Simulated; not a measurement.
# Te6Ga6, r2SCAN: a self-consistent calculation at fixed positions

Program: an electronic-structure code (development build), plane waves with its own PAW datasets. The cell is a crystal's, with a point defect. It was generated, and needn't be a real material.

## Input

Lengths are in Å, energies in eV and positions fractional. Keys for the starting density, mixing and convergence are left out.

```yaml
crystal:
  lattice:
    - [-0.023181, 4.15207, 0.016437]
    - [8.964635, -2.125514, -0.001131]
    - [-2.691435, -0.026001, -10.463198]
  atoms:
    - { symbol: Te, position: [0.471231, 0.907857, 0.167707] }
    - { symbol: Te, position: [0.55112, 0.073755, 0.828301] }
    - { symbol: Te, position: [0.168632, 0.287036, 0.5375] }
    - { symbol: Ga, position: [0.866089, 0.708431, 0.45929] }
    - { symbol: Ga, position: [0.797641, 0.519341, 0.189758] }
    - { symbol: Ga, position: [0.196956, 0.481064, 0.790852] }
    - { symbol: Ga, position: [0.400868, 0.86775, 0.407737] }
    - { symbol: Ga, position: [0.573493, 0.140061, 0.59939] }
    - { symbol: Te, position: [0.174539, 0.349568, 0.189567] }
    - { symbol: Te, position: [0.855058, 0.699735, 0.810564] }
    - { symbol: Ga, position: [0.873346, 0.71265, 0.083713] }
    - { symbol: Te, position: [0.117912, 0.26471, 0.912285] }
kpoints:
  mp_grid: { grid: [5, 2, 2], shift: [0.5, 0.0, 0.5] }
magnetization:
  spin_polarized: false
scf:
  occupations: { method: fermi_dirac }
  lower_state_search: "off"
hamiltonian:
  pseudopotentials: { kind: paw }
  xc: r2scan
basis:
  ecutwfc: 500
```

## Result

- Free energy: -64708.9730 eV per cell, -5392.4144 eV per atom (its zero depends on the PAW datasets)
- Energy extrapolated to zero smearing: -64708.8712 eV per cell
- Valence electrons: 174
- k-points at the start of the run: 10
- Spin: not polarised

Electrons near each atom are the smooth valence density's integral over a sphere (radii in Å: Te 1.40, Ga 1.40). The spheres may overlap, only waves up to 11 Å⁻¹ are summed, and the values aren't ionic charges.

| Atom | Electrons |
|---|---|
| Te 1 | 14.12 |
| Te 2 | 14.18 |
| Te 3 | 14.10 |
| Ga 4 | 11.68 |
| Ga 5 | 12.15 |
| Ga 6 | 11.86 |
| Ga 7 | 11.84 |
| Ga 8 | 11.96 |
| Te 9 | 14.19 |
| Te 10 | 14.03 |
| Ga 11 | 11.96 |
| Te 12 | 14.24 |

Long-wave Fourier components of the smooth valence density, as the integral over the cell of the density times exp(-iG·r), in electrons:

| h k l | d, Å | Re | Im |
|---|---|---|---|
| 0 0 1 | 10.461 | 9.92 | 3.06 |
| 0 1 0 | 8.668 | -6.72 | -2.01 |
| 0 1 -1 | 7.685 | -32.2 | -2.64 |
| 0 1 1 | 5.981 | 10.5 | 6.73 |
| 0 0 2 | 5.230 | -9.88 | -1.61 |
| 0 1 -2 | 5.074 | 21.6 | -9.36 |
| 0 2 -1 | 4.413 | -25.6 | 4.68 |
| 0 2 0 | 4.334 | -25.0 | 3.22 |
| 0 1 2 | 4.053 | 3.40 | 3.27 |
| 1 -1 0 | 4.049 | -7.36 | 1.11 |
| 1 0 0 | 4.026 | 7.07 | -3.64 |
| 1 0 -1 | 3.843 | 9.80 | 3.03 |
| 1 -1 1 | 3.842 | 0.38 | 4.30 |
| 0 2 -2 | 3.842 | -45.3 | 1.04 |

This state isn't known to be the ground state.
